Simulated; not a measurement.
# RhMn3N, PBE: a self-consistent calculation at fixed positions

Program: an electronic-structure code (development build), plane waves with its own PAW datasets. The cell is disordered. It was generated, and needn't be a real material.

## Input

Lengths are in Å, energies in eV and positions fractional. Keys for the starting density, mixing and convergence are left out.

```yaml
crystal:
  lattice:
    - [3.836969, -0.304072, -0.447571]
    - [0.327638, 3.872572, 0.154338]
    - [-0.104269, 0.019848, 4.147726]
  atoms:
    - { symbol: Rh, position: [0.321648, 0.843586, 0.71762] }
    - { symbol: Mn, position: [0.733552, 0.865472, 0.318129] }
    - { symbol: Mn, position: [0.162433, 0.402462, 0.313375] }
    - { symbol: Mn, position: [0.717931, 0.347491, 0.681576] }
    - { symbol: "N", position: [0.211412, 0.910446, 0.178928] }
kpoints:
  mp_grid: { grid: [5, 5, 5], shift: [0.0, 0.5, 0.5] }
magnetization:
  spin_polarized: false
scf:
  occupations: { method: fermi_dirac }
  lower_state_search: "off"
hamiltonian:
  pseudopotentials: { kind: paw }
  xc: pbe
basis:
  ecutwfc: 420
```

## Result

- Free energy: -18481.6364 eV per cell, -3696.3273 eV per atom (its zero depends on the PAW datasets)
- Energy extrapolated to zero smearing: -18481.5133 eV per cell
- Valence electrons: 67
- k-points at the start of the run: 63
- Spin: not polarised

Electrons near each atom are the smooth valence density's integral over a sphere (radii in Å: Rh 1.40, Mn 1.40, N 1.02). The spheres may overlap, only waves up to 11 Å⁻¹ are summed, and the values aren't ionic charges.

| Atom | Electrons |
|---|---|
| Rh 1 | 16.57 |
| Mn 2 | 15.06 |
| Mn 3 | 14.97 |
| Mn 4 | 14.65 |
| N 5 | 4.93 |

Long-wave Fourier components of the smooth valence density, as its integral over the cell times exp(-iG·r), in electrons:

| h k l | d, Å | Re | Im |
|---|---|---|---|
| 0 0 1 | 4.104 | -15.8 | -1.94 |
| 0 1 0 | 3.886 | 1.63 | 4.98 |
| 1 0 0 | 3.836 | -1.98 | -1.80 |
| 1 0 -1 | 3.023 | 1.92 | 6.66 |
| 0 1 1 | 2.884 | 5.06 | 1.05 |
| 0 1 -1 | 2.763 | 0.71 | 2.18 |
| 1 1 0 | 2.739 | -0.84 | -4.86 |
| 1 -1 0 | 2.721 | -10.0 | 5.58 |
| 1 0 1 | 2.624 | -1.07 | -14.3 |
| 1 -1 -1 | 2.417 | -17.6 | 14.7 |
| 1 1 -1 | 2.356 | -13.7 | -24.8 |
| 1 1 1 | 2.208 | 17.8 | 20.8 |
| 1 -1 1 | 2.143 | 18.0 | -20.7 |
| 0 0 2 | 2.052 | -22.9 | 0.96 |

This state isn't known to be the ground state.
